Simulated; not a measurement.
# Co2VGa, a composed functional: a self-consistent calculation at fixed positions

Program: an electronic-structure code (development build), plane waves with its own PAW datasets. The cell is strained, with displaced atoms. It was generated, and needn't be a real material.

## Input

Lengths are in Å, energies in eV and positions fractional. Keys for the starting density, mixing and convergence are left out.

```yaml
crystal:
  lattice:
    - [0.031052, 2.892163, 2.888139]
    - [2.884736, 0.037635, 2.881556]
    - [2.884473, 2.885317, 0.037898]
  atoms:
    - { symbol: Co, position: [0.277156, 0.257498, 0.231669], spin: 3.0 }
    - { symbol: Co, position: [0.772305, 0.756158, 0.722762], spin: -3.0 }
    - { symbol: V, position: [0.500277, 0.501311, 0.500259], spin: -2.0 }
    - { symbol: Ga, position: [0.012385, 0.994899, 0.994318] }
kpoints:
  mp_grid: { grid: [5, 6, 6], shift: [0, 0, 0] }
magnetization:
  spin_polarized: true
scf:
  occupations: { method: fermi_dirac }
hamiltonian:
  pseudopotentials: { kind: paw }
  xc:
    exchange: pbe
    correlation: pbe
    exx: { coeff: 0.196, omega: 0.212 }
basis:
  ecutwfc: 420
```

## Result

- Free energy: -16944.7960 eV per cell, -4236.1990 eV per atom (its zero depends on the PAW datasets)
- Energy extrapolated to zero smearing: -16944.7843 eV per cell
- Valence electrons: 60
- k-points at the start of the run: 92
- Spin: collinear
- Total spin moment of the cell: about -2.0 μB

Electrons near each atom are the smooth valence density's integral over a sphere (radii in Å: Co 1.39, V 1.40, Ga 1.40). The spheres may overlap, only waves up to 11 Å⁻¹ are summed, and the values aren't ionic charges. The spin moments are the program's own, from other spheres that don't overlap.

| Atom | Electrons | Spin moment, μB |
|---|---|---|
| Co 1 | 17.00 | -1.38 |
| Co 2 | 17.00 | -1.38 |
| V 3 | 12.37 | 0.41 |
| Ga 4 | 12.59 | 0.02 |

Long-wave Fourier components of the smooth valence density, as the integral over the cell of the density times exp(-iG·r), in electrons:

| h k l | d, Å | Re | Im |
|---|---|---|---|
| 1 1 1 | 3.353 | 1.97 | -0.07 |
| 1 0 0 | 3.305 | 0.29 | -0.68 |
| 0 1 0 | 3.295 | 0.61 | 0.38 |
| 0 0 1 | 3.295 | -0.02 | 0.26 |
| 1 0 1 | 2.869 | -7.78 | -0.10 |
| 0 1 1 | 2.869 | -7.68 | -1.97 |
| 1 1 0 | 2.865 | -7.31 | 4.41 |
| 2 1 1 | 2.043 | 31.8 | -4.75 |
| 1 1 2 | 2.040 | 32.0 | 1.81 |
| 1 2 1 | 2.038 | 32.0 | -1.86 |
| 1 -1 0 | 2.018 | 31.7 | -2.89 |
| 1 0 -1 | 2.017 | 31.0 | -6.45 |
| 0 1 -1 | 2.012 | 31.5 | -3.62 |
| 2 1 2 | 1.744 | -0.03 | -0.15 |

This state isn't known to be the ground state.
